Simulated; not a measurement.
# Cl2H2Ca, a composed functional: a self-consistent calculation at fixed positions

Program: an electronic-structure code (development build), plane waves with its own PAW datasets. The cell is a crystal's, with a point defect. It was generated, and needn't be a real material.

## Input

Lengths are in Å, energies in eV and positions fractional. Keys for the starting density, mixing and convergence are left out.

```yaml
crystal:
  lattice:
    - [3.910592, 0.005928, -0.045176]
    - [0.005928, 3.888034, 0.065975]
    - [-0.080351, 0.117345, 7.043125]
  atoms:
    - { symbol: Cl, position: [0.256411, 0.269738, 0.652414] }
    - { symbol: Cl, position: [0.760579, 0.764283, 0.362098] }
    - { symbol: H, position: [0.743476, 0.258841, 0.988223] }
    - { symbol: H, position: [0.252839, 0.737875, 0.995893] }
    - { symbol: Ca, position: [0.237151, 0.237337, 0.192307] }
kpoints:
  mp_grid: { grid: [3, 3, 2], shift: [0, 0, 0] }
magnetization:
  spin_polarized: false
scf:
  occupations: { method: fermi_dirac, width: 0.0934 }
hamiltonian:
  pseudopotentials: { kind: paw }
  xc:
    exchange: pbe
    correlation: pbe
    exx: { coeff: 0.491, omega: 0.198 }
basis:
  ecutwfc: 420
```

## Result

The hybrid ran on the mesh above. Its free energy and density were then corrected to a 5×5×3 mesh, by adding the change that a PBE run showed between the two meshes.

- Free energy: -4010.8177 eV per cell, -802.1635 eV per atom (its zero depends on the PAW datasets)
- Valence electrons: 26
- k-points at the start of the run: 10
- Spin: not polarised

Electrons near each atom are the smooth valence density's integral over a sphere (radii in Å: Cl 1.28, H 0.66, Ca 1.40). The spheres may overlap, only waves up to 11 Å⁻¹ are summed, and the values aren't ionic charges.

| Atom | Electrons |
|---|---|
| Cl 1 | 5.99 |
| Cl 2 | 6.21 |
| H 3 | 0.45 |
| H 4 | 0.48 |
| Ca 5 | 8.26 |

Long-wave Fourier components of the smooth valence density, as its integral over the cell times exp(-iG·r), in electrons:

| h k l | d, Å | Re | Im |
|---|---|---|---|
| 0 0 1 | 7.039 | -2.81 | -7.42 |
| 1 0 0 | 3.910 | 0.61 | -6.58 |
| 0 1 0 | 3.886 | 0.27 | -6.38 |
| 0 0 2 | 3.519 | -5.51 | -3.82 |
| 1 0 -1 | 3.452 | -0.79 | -1.68 |
| 0 1 1 | 3.452 | 0.93 | -3.63 |
| 1 0 1 | 3.385 | 0.86 | -3.26 |
| 0 1 -1 | 3.355 | -0.71 | -1.22 |
| 1 1 0 | 2.761 | -9.99 | 0.18 |
| 1 -1 0 | 2.751 | 10.3 | 0.35 |
| 0 1 2 | 2.654 | -8.96 | 4.48 |
| 1 0 -2 | 2.646 | 8.39 | 4.05 |
| 1 -1 -1 | 2.598 | -2.47 | 4.33 |
| 1 0 2 | 2.586 | -8.91 | 4.02 |

This state isn't known to be the ground state.
